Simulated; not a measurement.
# Eu4Pd2Si6, PBE: a self-consistent calculation at fixed positions

Program: an electronic-structure code (development build), plane waves with its own PAW datasets. The cell is disordered. It was generated, and needn't be a real material.

## Input

Lengths are in Å, energies in eV and positions fractional. Keys for the starting density, mixing and convergence are left out.

```yaml
crystal:
  lattice:
    - [5.590536, -0.360527, 0.884234]
    - [-0.762, 6.517525, 0.965723]
    - [0.400021, 0.077689, 7.729245]
  atoms:
    - { symbol: Eu, position: [0.099518, 0.19952, 0.718355] }
    - { symbol: Eu, position: [0.561852, 0.525489, 0.388493] }
    - { symbol: Eu, position: [0.355941, 0.56114, 0.937108] }
    - { symbol: Pd, position: [0.653775, 0.896265, 0.609976] }
    - { symbol: Pd, position: [0.550166, 0.162061, 0.877183] }
    - { symbol: Si, position: [0.147481, 0.914475, 0.030717] }
    - { symbol: Si, position: [0.964381, 0.599758, 0.611808] }
    - { symbol: Si, position: [0.870091, 0.764761, 0.865602] }
    - { symbol: Si, position: [0.734455, 0.954961, 0.103218] }
    - { symbol: Si, position: [0.977775, 0.227766, 0.209519] }
    - { symbol: Si, position: [0.08889, 0.549112, 0.305007] }
    - { symbol: Eu, position: [0.289594, 0.958852, 0.3661] }
kpoints:
  mp_grid: { grid: [4, 3, 3], shift: [0.0, 0.0, 0.5] }
magnetization:
  spin_polarized: false
scf:
  occupations: { method: fermi_dirac }
  lower_state_search: "off"
hamiltonian:
  pseudopotentials: { kind: paw }
  xc: pbe
basis:
  ecutwfc: 420
```

## Result

- Free energy: -52801.9558 eV per cell, -4400.1630 eV per atom (its zero depends on the PAW datasets)
- Energy extrapolated to zero smearing: -52800.3222 eV per cell
- Valence electrons: 128
- k-points at the start of the run: 19
- Spin: not polarised

Electrons near each atom are the smooth valence density's integral over a sphere (radii in Å: Eu 1.40, Pd 1.40, Si 1.40). The spheres may overlap, only waves up to 11 Å⁻¹ are summed, and the values aren't ionic charges.

| Atom | Electrons |
|---|---|
| Eu 1 | 14.83 |
| Eu 2 | 14.76 |
| Eu 3 | 14.79 |
| Pd 4 | 17.14 |
| Pd 5 | 17.22 |
| Si 6 | 3.48 |
| Si 7 | 3.31 |
| Si 8 | 3.45 |
| Si 9 | 3.46 |
| Si 10 | 3.20 |
| Si 11 | 3.44 |
| Eu 12 | 14.84 |

Long-wave Fourier components of the smooth valence density, as its integral over the cell times exp(-iG·r), in electrons:

| h k l | d, Å | Re | Im |
|---|---|---|---|
| 0 0 1 | 7.440 | -6.37 | 17.6 |
| 0 1 0 | 6.439 | 13.1 | -1.08 |
| 1 0 0 | 5.449 | -26.3 | -7.31 |
| 0 1 1 | 5.393 | 6.42 | -1.38 |
| 1 0 1 | 4.988 | -8.98 | -7.93 |
| 1 -1 0 | 4.614 | 8.17 | 10.8 |
| 0 1 -1 | 4.473 | -20.9 | -21.6 |
| 1 -1 1 | 4.039 | -27.1 | 3.57 |
| 1 0 -1 | 3.975 | 5.51 | -7.95 |
| 1 1 1 | 3.854 | -4.71 | 8.42 |
| 1 1 0 | 3.817 | -2.31 | -2.70 |
| 1 -1 -1 | 3.813 | 9.20 | -1.23 |
| 0 0 2 | 3.720 | 0.30 | 24.4 |
| 0 1 2 | 3.519 | -2.46 | 1.84 |

This state isn't known to be the ground state.
